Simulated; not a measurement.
# ReO6YSr2, a composed functional: a self-consistent calculation at fixed positions

Program: an electronic-structure code (development build), plane waves with its own PAW datasets. The cell matches entry 1534232 of the Crystallography Open Database, at 1.031 times its volume per atom.

## Input

Lengths are in Å, energies in eV and positions fractional. Keys for the starting density, mixing and convergence are left out.

```yaml
crystal:
  lattice:
    - [0.0, 4.139836, 4.139836]
    - [4.139836, 0.0, 4.139836]
    - [4.139836, 4.139836, 0.0]
  atoms:
    - { symbol: Re, position: [0.0, 0.0, 0.0] }
    - { symbol: O, position: [0.75, 0.25, 0.25] }
    - { symbol: O, position: [0.25, 0.75, 0.25] }
    - { symbol: O, position: [0.25, 0.75, 0.75] }
    - { symbol: O, position: [0.75, 0.25, 0.75] }
    - { symbol: O, position: [0.25, 0.25, 0.75] }
    - { symbol: O, position: [0.75, 0.75, 0.25] }
    - { symbol: "Y", position: [0.5, 0.5, 0.5] }
    - { symbol: Sr, position: [0.25, 0.25, 0.25] }
    - { symbol: Sr, position: [0.75, 0.75, 0.75] }
kpoints:
  mp_grid: { grid: [4, 4, 4], shift: [0.0, 0.0, 0.0] }
magnetization:
  spin_polarized: false
scf:
  occupations: { method: fermi_dirac }
  lower_state_search: "off"
hamiltonian:
  pseudopotentials: { kind: paw }
  xc: { exchange: { rpbe: 0.56, slater: 0.44 }, correlation: pbe }
basis:
  ecutwfc: 420
```

## Result

- Free energy: -24847.3426 eV per cell, -2484.7343 eV per atom (its zero depends on the PAW datasets)
- Energy extrapolated to zero smearing: -24847.2539 eV per cell
- Valence electrons: 82
- k-points at the start of the run: 8
- Spin: not polarised

Electrons near each atom are the smooth valence density's integral over a sphere (radii in Å: Re 1.40, O 0.95, Y 1.40, Sr 1.40). The spheres may overlap, only waves up to 11 Å⁻¹ are summed, and the values aren't ionic charges.

| Atom | Electrons |
|---|---|
| Re 1 | 13.73 |
| O 2 | 5.66 |
| O 3 | 5.66 |
| O 4 | 5.66 |
| O 5 | 5.66 |
| O 6 | 5.66 |
| O 7 | 5.66 |
| Y 8 | 9.87 |
| Sr 9 | 7.95 |
| Sr 10 | 7.95 |

Long-wave Fourier components of the smooth valence density, as its integral over the cell times exp(-iG·r), in electrons:

| h k l | d, Å | Re | Im |
|---|---|---|---|
| 0 0 1 | 4.780 | 3.43 | 0.00 |
| 0 1 0 | 4.780 | 3.43 | 0.00 |
| 1 0 0 | 4.780 | 3.43 | 0.00 |
| 1 1 1 | 4.780 | 3.43 | 0.00 |
| 0 1 1 | 4.140 | 15.6 | 0.00 |
| 1 0 1 | 4.140 | 15.6 | 0.00 |
| 1 1 0 | 4.140 | 15.6 | 0.00 |
| 0 1 -1 | 2.927 | 13.1 | 0.00 |
| 1 0 -1 | 2.927 | 13.1 | 0.00 |
| 1 1 2 | 2.927 | 13.1 | 0.00 |
| 1 2 1 | 2.927 | 13.1 | 0.00 |
| 1 -1 0 | 2.927 | 13.1 | 0.00 |
| 2 1 1 | 2.927 | 13.1 | 0.00 |
| 0 1 2 | 2.496 | 2.23 | 0.00 |

This state isn't known to be the ground state.
